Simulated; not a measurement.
# TaN, PBE0: a self-consistent calculation at fixed positions

Program: an electronic-structure code (development build), plane waves with its own PAW datasets. The cell is a known structure type with other elements put in, at an estimated volume. It was generated, and needn't be a real material.

## Input

Lengths are in Å, energies in eV and positions fractional. Keys for the starting density, mixing and convergence are left out.

```yaml
crystal:
  lattice:
    - [0.0, 2.277237, 2.277237]
    - [2.277237, 0.0, 2.277237]
    - [2.277237, 2.277237, 0.0]
  atoms:
    - { symbol: Ta, position: [0.0, 0.0, 0.0] }
    - { symbol: "N", position: [0.5, 0.5, 0.5] }
kpoints:
  mp_grid: { grid: [4, 4, 4], shift: [0, 0, 0] }
magnetization:
  spin_polarized: false
scf:
  occupations: { method: fermi_dirac, width: 0.0675 }
hamiltonian:
  pseudopotentials: { kind: paw }
  xc: pbe0
basis:
  ecutwfc: 420
```

## Result

The hybrid ran on the mesh above. Its free energy and density were then corrected to a 7×7×7 mesh, by adding the change that a PBE run showed between the two meshes.

- Free energy: -10315.6790 eV per cell, -5157.8395 eV per atom (its zero depends on the PAW datasets)
- Valence electrons: 18
- k-points at the start of the run: 8
- Spin: not polarised

Electrons near each atom are the smooth valence density's integral over a sphere (radii in Å: Ta 1.40, N 1.02). The spheres may overlap, only waves up to 11 Å⁻¹ are summed, and the values aren't ionic charges.

| Atom | Electrons |
|---|---|
| Ta 1 | 11.24 |
| N 2 | 4.99 |

Long-wave Fourier components of the smooth valence density, as its integral over the cell times exp(-iG·r), in electrons:

| h k l | d, Å | Re | Im |
|---|---|---|---|
| 0 0 1 | 2.630 | 2.46 | 0.00 |
| 0 1 0 | 2.630 | 2.46 | 0.00 |
| 1 0 0 | 2.630 | 2.46 | 0.00 |
| 1 1 1 | 2.630 | 2.46 | 0.00 |
| 0 1 1 | 2.277 | 6.88 | 0.00 |
| 1 0 1 | 2.277 | 6.88 | 0.00 |
| 1 1 0 | 2.277 | 6.88 | 0.00 |
| 0 1 -1 | 1.610 | 3.24 | 0.00 |
| 1 0 -1 | 1.610 | 3.24 | 0.00 |
| 1 1 2 | 1.610 | 3.24 | 0.00 |
| 1 2 1 | 1.610 | 3.24 | 0.00 |
| 1 -1 0 | 1.610 | 3.24 | 0.00 |
| 2 1 1 | 1.610 | 3.24 | 0.00 |
| 0 1 2 | 1.373 | 0.34 | 0.00 |

This state isn't known to be the ground state.
